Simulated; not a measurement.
# Eu4Pd2Si6, a composed functional: a self-consistent calculation at fixed positions

Program: an electronic-structure code (development build), plane waves with its own PAW datasets. The cell is a crystal's, with a point defect. It was generated, and needn't be a real material.

## Input

Lengths are in Å, energies in eV and positions fractional. Keys for the starting density, mixing and convergence are left out.

```yaml
crystal:
  lattice:
    - [4.027557, 7.055254, -0.093081]
    - [-3.954009, 7.012791, -0.135816]
    - [0.022392, -0.069245, 4.171359]
  atoms:
    - { symbol: Eu, position: [0.491782, 0.518815, 0.950865] }
    - { symbol: Eu, position: [0.523975, 0.972791, 0.006256] }
    - { symbol: Eu, position: [0.011766, 0.507434, 0.961752] }
    - { symbol: Pd, position: [0.294334, 0.348256, 0.449552] }
    - { symbol: Si, position: [0.639503, 0.678817, 0.467394] }
    - { symbol: Si, position: [0.165072, 0.169103, 0.479894] }
    - { symbol: Si, position: [0.802011, 0.328084, 0.501361] }
    - { symbol: Pd, position: [0.644128, 0.178275, 0.49565] }
    - { symbol: Si, position: [0.848768, 0.833637, 0.514701] }
    - { symbol: Si, position: [0.148219, 0.686774, 0.489532] }
    - { symbol: Si, position: [0.294841, 0.867274, 0.490154] }
    - { symbol: Eu, position: [0.999903, 0.957975, 0.013548] }
kpoints:
  mp_grid: { grid: [3, 3, 4], shift: [0.0, 0.5, 0.5] }
magnetization:
  spin_polarized: false
scf:
  occupations: { method: fermi_dirac }
  lower_state_search: "off"
hamiltonian:
  pseudopotentials: { kind: paw }
  xc: { exchange: { pbe: 0.73, rpw86: 0.27 }, correlation: pbe }
basis:
  ecutwfc: 420
```

## Result

- Free energy: -52917.3429 eV per cell, -4409.7786 eV per atom (its zero depends on the PAW datasets)
- Energy extrapolated to zero smearing: -52915.7862 eV per cell
- Valence electrons: 128
- k-points at the start of the run: 18
- Spin: not polarised

Electrons near each atom are the smooth valence density's integral over a sphere (radii in Å: Eu 1.40, Pd 1.40, Si 1.40). The spheres may overlap, only waves up to 11 Å⁻¹ are summed, and the values aren't ionic charges.

| Atom | Electrons |
|---|---|
| Eu 1 | 14.81 |
| Eu 2 | 14.80 |
| Eu 3 | 14.82 |
| Pd 4 | 17.74 |
| Si 5 | 3.51 |
| Si 6 | 3.87 |
| Si 7 | 3.66 |
| Pd 8 | 17.69 |
| Si 9 | 3.84 |
| Si 10 | 4.02 |
| Si 11 | 3.82 |
| Eu 12 | 14.92 |

Long-wave Fourier components of the smooth valence density, as its integral over the cell times exp(-iG·r), in electrons:

| h k l | d, Å | Re | Im |
|---|---|---|---|
| 1 1 0 | 7.031 | -2.24 | 27.1 |
| 1 0 0 | 6.973 | -11.0 | -2.80 |
| 0 1 0 | 6.909 | -1.77 | -14.0 |
| 0 0 1 | 4.170 | 7.65 | -0.45 |
| 2 1 0 | 4.061 | -1.22 | 8.19 |
| 1 2 0 | 4.023 | 22.5 | 4.40 |
| 1 -1 0 | 3.990 | -0.18 | 3.26 |
| 1 1 -1 | 3.639 | -2.27 | -18.7 |
| 0 1 -1 | 3.611 | 4.91 | 31.1 |
| 1 0 -1 | 3.589 | 13.5 | 1.96 |
| 1 0 1 | 3.568 | 6.53 | 2.50 |
| 1 1 1 | 3.536 | 3.86 | -13.0 |
| 0 1 1 | 3.530 | -2.47 | 20.7 |
| 2 2 0 | 3.515 | 26.5 | -0.70 |

This state isn't known to be the ground state.
